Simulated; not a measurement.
# Os2Si2La, PBE: a self-consistent calculation at fixed positions

Program: an electronic-structure code (development build), plane waves with its own PAW datasets. The cell matches entry 1538243 of the Crystallography Open Database, at 1.007 times its volume per atom.

## Input

Lengths are in Å, energies in eV and positions fractional. Keys for the starting density, mixing and convergence are left out.

```yaml
crystal:
  lattice:
    - [0.0, 4.209029, 0.0]
    - [4.209029, 0.0, 0.0]
    - [2.104514, 2.104514, -5.041864]
  atoms:
    - { symbol: Os, position: [0.75, 0.25, 0.5] }
    - { symbol: Os, position: [0.25, 0.75, 0.5] }
    - { symbol: Si, position: [0.375, 0.375, 0.25] }
    - { symbol: Si, position: [0.625, 0.625, 0.75] }
    - { symbol: La, position: [0.0, 0.0, 0.0] }
kpoints:
  mp_grid: { grid: [5, 5, 4], shift: [0.0, 0.0, 0.0] }
magnetization:
  spin_polarized: false
scf:
  occupations: { method: fermi_dirac }
  lower_state_search: "off"
hamiltonian:
  pseudopotentials: { kind: paw }
  xc: pbe
basis:
  ecutwfc: 420
```

## Result

- Free energy: -30294.1506 eV per cell, -6058.8301 eV per atom (its zero depends on the PAW datasets)
- Energy extrapolated to zero smearing: -30294.1002 eV per cell
- Valence electrons: 51
- k-points at the start of the run: 33
- Spin: not polarised

Electrons near each atom are the smooth valence density's integral over a sphere (radii in Å: Os 1.40, Si 1.40, La 1.40). The spheres may overlap, only waves up to 11 Å⁻¹ are summed, and the values aren't ionic charges.

| Atom | Electrons |
|---|---|
| Os 1 | 15.00 |
| Os 2 | 15.00 |
| Si 3 | 3.91 |
| Si 4 | 3.91 |
| La 5 | 8.27 |

Long-wave Fourier components of the smooth valence density, as its integral over the cell times exp(-iG·r), in electrons:

| h k l | d, Å | Re | Im |
|---|---|---|---|
| 0 0 1 | 5.042 | -18.6 | 0.00 |
| 0 1 0 | 3.884 | 3.15 | 0.00 |
| 0 1 1 | 3.884 | 3.14 | 0.00 |
| 1 0 0 | 3.884 | 3.15 | 0.00 |
| 1 0 1 | 3.884 | 3.14 | 0.00 |
| 1 -1 0 | 2.976 | -12.0 | 0.00 |
| 1 1 1 | 2.976 | -12.0 | 0.00 |
| 0 1 -1 | 2.627 | 4.08 | 0.00 |
| 1 0 2 | 2.627 | 4.08 | 0.00 |
| 0 1 2 | 2.627 | 4.08 | 0.00 |
| 1 0 -1 | 2.627 | 4.08 | 0.00 |
| 1 1 0 | 2.563 | 18.0 | 0.00 |
| 1 1 2 | 2.563 | 18.0 | 0.00 |
| 1 -1 1 | 2.563 | 18.0 | 0.00 |

This state isn't known to be the ground state.
